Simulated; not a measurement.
# Ge2Zr2Te2, BLYP with spin-orbit coupling: a self-consistent calculation at fixed positions

Program: an electronic-structure code (development build), plane waves with its own PAW datasets. The cell is a known structure type with other elements put in, at an estimated volume. It was generated, and needn't be a real material.

## Input

Lengths are in Å, energies in eV and positions fractional. Keys for the starting density, mixing and convergence are left out.

```yaml
crystal:
  lattice:
    - [3.693802, 0.0, 0.0]
    - [0.0, 3.693802, 0.0]
    - [0.0, 0.0, 9.569851]
  atoms:
    - { symbol: Ge, position: [0.0, 0.0, 0.0] }
    - { symbol: Ge, position: [0.5, 0.5, 0.0] }
    - { symbol: Zr, position: [0.0, 0.5, 0.23] }
    - { symbol: Zr, position: [0.5, 0.0, 0.77] }
    - { symbol: Te, position: [0.0, 0.5, 0.64] }
    - { symbol: Te, position: [0.5, 0.0, 0.36] }
kpoints:
  mp_grid: { grid: [5, 5, 2], shift: [0.5, 0.5, 0.5] }
magnetization:
  noncollinear: true
  spin_orbit: true
scf:
  occupations: { method: gaussian, width: 0.0125 }
hamiltonian:
  pseudopotentials: { kind: paw_fr }
  xc: blyp
basis:
  ecutwfc: 420
```

## Result

- Free energy: -31008.8882 eV per cell, -5168.1480 eV per atom (its zero depends on the PAW datasets)
- Energy extrapolated to zero smearing: -31008.8882 eV per cell
- Valence electrons: 84
- k-points at the start of the run: 6
- Spin: spinor wavefunctions, with every site's spin moment under 0.01 μB

Electrons near each atom are the smooth valence density's integral over a sphere (radii in Å: Ge 1.40, Zr 1.40, Te 1.40). The spheres may overlap, only waves up to 11 Å⁻¹ are summed, and the values aren't ionic charges.

| Atom | Electrons |
|---|---|
| Ge 1 | 13.28 |
| Ge 2 | 13.28 |
| Zr 3 | 10.07 |
| Zr 4 | 10.07 |
| Te 5 | 14.35 |
| Te 6 | 14.35 |

Long-wave Fourier components of the smooth valence density, as its integral over the cell times exp(-iG·r), in electrons:

| h k l | d, Å | Re | Im |
|---|---|---|---|
| 0 0 1 | 9.570 | 10.4 | 0.00 |
| 0 0 2 | 4.785 | 1.94 | 0.00 |
| 0 1 1 | 3.446 | 0.00 | -2.69 |
| 0 1 -1 | 3.446 | 0.00 | 2.69 |
| 1 0 1 | 3.446 | 0.00 | 2.69 |
| 1 0 -1 | 3.446 | 0.00 | -2.69 |
| 0 0 3 | 3.190 | 32.6 | 0.00 |
| 0 1 2 | 2.924 | 0.00 | 21.1 |
| 0 1 -2 | 2.924 | 0.00 | -21.1 |
| 1 0 2 | 2.924 | 0.00 | -21.1 |
| 1 0 -2 | 2.924 | 0.00 | 21.1 |
| 1 1 0 | 2.612 | -8.47 | 0.00 |
| 1 -1 0 | 2.612 | -8.47 | 0.00 |
| 1 1 1 | 2.520 | 26.4 | 0.00 |

This state isn't known to be the ground state.
